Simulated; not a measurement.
# Ba3Cd3S6, RPBE: a self-consistent calculation at fixed positions

Program: an electronic-structure code (development build), plane waves with its own PAW datasets. The cell is a known structure type with other elements put in, then strained and with its atoms displaced. It was generated, and needn't be a real material.

## Input

Lengths are in Å, energies in eV and positions fractional. Keys for the starting density, mixing and convergence are left out.

```yaml
crystal:
  lattice:
    - [3.319733, 5.627016, 0.085024]
    - [-3.23355, 5.577259, 0.109218]
    - [-0.027377, 0.126904, 7.700764]
  atoms:
    - { symbol: Ba, position: [0.651898, 0.364796, 0.833603] }
    - { symbol: Ba, position: [0.000943, 0.642426, 0.16628] }
    - { symbol: Ba, position: [0.333276, 0.010085, 0.507362] }
    - { symbol: Cd, position: [0.503228, 0.512257, 0.350561] }
    - { symbol: Cd, position: [0.0008, 0.505699, 0.668369] }
    - { symbol: Cd, position: [0.504684, 0.001618, 0.00495] }
    - { symbol: S, position: [0.436473, 0.76147, 0.143015] }
    - { symbol: S, position: [0.837426, 0.392175, 0.457266] }
    - { symbol: S, position: [0.768087, 0.834891, 0.792941] }
    - { symbol: S, position: [0.210318, 0.249114, 0.867785] }
    - { symbol: S, position: [0.21081, 0.583806, 0.540755] }
    - { symbol: S, position: [0.601395, 0.174485, 0.195535] }
kpoints:
  mp_grid: { grid: [3, 3, 3], shift: [0.0, 0.5, 0.0] }
magnetization:
  spin_polarized: false
scf:
  occupations: { method: fermi_dirac }
  lower_state_search: "off"
hamiltonian:
  pseudopotentials: { kind: paw }
  xc: rpbe
basis:
  ecutwfc: 420
```

## Result

- Free energy: -48099.0444 eV per cell, -4008.2537 eV per atom (its zero depends on the PAW datasets)
- Energy extrapolated to zero smearing: -48099.0444 eV per cell
- Valence electrons: 126
- k-points at the start of the run: 14
- Spin: not polarised

Electrons near each atom are the smooth valence density's integral over a sphere (radii in Å: Ba 1.40, Cd 1.40, S 1.32). The spheres may overlap, only waves up to 11 Å⁻¹ are summed, and the values aren't ionic charges.

| Atom | Electrons |
|---|---|
| Ba 1 | 7.41 |
| Ba 2 | 7.40 |
| Ba 3 | 7.41 |
| Cd 4 | 19.77 |
| Cd 5 | 20.13 |
| Cd 6 | 20.03 |
| S 7 | 6.02 |
| S 8 | 5.83 |
| S 9 | 5.80 |
| S 10 | 5.96 |
| S 11 | 6.26 |
| S 12 | 5.75 |

Long-wave Fourier components of the smooth valence density, as the integral over the cell of the density times exp(-iG·r), in electrons:

| h k l | d, Å | Re | Im |
|---|---|---|---|
| 0 0 1 | 7.697 | -1.65 | 0.78 |
| 1 0 0 | 5.694 | -21.1 | 0.96 |
| 0 1 0 | 5.618 | -22.4 | 0.76 |
| 1 1 0 | 5.599 | -23.1 | 0.45 |
| 1 1 1 | 4.603 | -18.3 | -19.9 |
| 1 0 1 | 4.601 | -18.3 | 34.0 |
| 0 1 1 | 4.590 | 39.5 | -2.31 |
| 1 0 -1 | 4.555 | -15.2 | -20.8 |
| 0 1 -1 | 4.488 | 26.3 | 0.77 |
| 1 1 -1 | 4.457 | -17.8 | 33.9 |
| 0 0 2 | 3.849 | 1.97 | -0.21 |
| 1 -1 0 | 3.276 | -22.8 | -5.17 |
| 2 1 0 | 3.265 | -22.2 | 10.6 |
| 1 1 2 | 3.223 | -4.49 | 18.9 |

This state isn't known to be the ground state.
